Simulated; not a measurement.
# Ir2, a composed functional: a self-consistent calculation at fixed positions

Program: an electronic-structure code (development build), plane waves with its own PAW datasets. The system is an isolated atom, molecule or cluster in a periodic box.

## Input

Lengths are in Å, energies in eV and positions fractional. Keys for the starting density, mixing and convergence are left out.

```yaml
crystal:
  lattice:
    - [11.847732, 0.0, 0.0]
    - [0.0, 14.567007, 0.0]
    - [0.0, 0.0, 13.18618]
  atoms:
    - { symbol: Ir, position: [0.567752, 0.179592, 0.851775] }
    - { symbol: Ir, position: [0.418027, 0.99645, 0.020787] }
kpoints:
  mp_grid: { grid: [1, 1, 1], shift: [0.0, 0.0, 0.0] }
magnetization:
  spin_polarized: false
scf:
  occupations: { method: fermi_dirac }
  lower_state_search: "off"
hamiltonian:
  pseudopotentials: { kind: paw }
  xc:
    exchange: { pbe: { weight: 1.0, kappa: 1.062, mu: 0.2333 } }
    correlation: lyp
basis:
  ecutwfc: 420
```

## Result

- Free energy: -23886.7451 eV per cell, -11943.3725 eV per atom (its zero depends on the PAW datasets)
- Energy extrapolated to zero smearing: -23886.2346 eV per cell
- Valence electrons: 34
- k-points at the start of the run: 1
- Spin: not polarised

Electrons near each atom are the smooth valence density's integral over a sphere (radii in Å: Ir 1.40). The spheres may overlap, only waves up to 11 Å⁻¹ are summed, and the values aren't ionic charges.

| Atom | Electrons |
|---|---|
| Ir 1 | 15.25 |
| Ir 2 | 15.25 |

Long-wave Fourier components of the smooth valence density, as its integral over the cell times exp(-iG·r), in electrons:

| h k l | d, Å | Re | Im |
|---|---|---|---|
| 0 1 0 | 14.567 | 23.7 | -14.6 |
| 0 0 1 | 13.186 | 26.2 | 11.1 |
| 1 0 0 | 11.848 | -29.1 | -1.30 |
| 0 1 1 | 9.776 | 31.6 | -4.86 |
| 0 1 -1 | 9.776 | 8.38 | -11.8 |
| 1 1 0 | 9.191 | -14.0 | 7.81 |
| 1 -1 0 | 9.191 | -26.1 | -17.8 |
| 1 0 1 | 8.813 | -28.5 | -13.6 |
| 1 0 -1 | 8.813 | -16.1 | 5.97 |
| 1 1 1 | 7.540 | -26.7 | 2.89 |
| 1 1 -1 | 7.540 | 0.02 | -0.02 |
| 1 -1 1 | 7.540 | -13.4 | -20.9 |
| 1 -1 -1 | 7.540 | -27.5 | -5.50 |
| 0 2 0 | 7.284 | 5.64 | -11.3 |

This state isn't known to be the ground state.
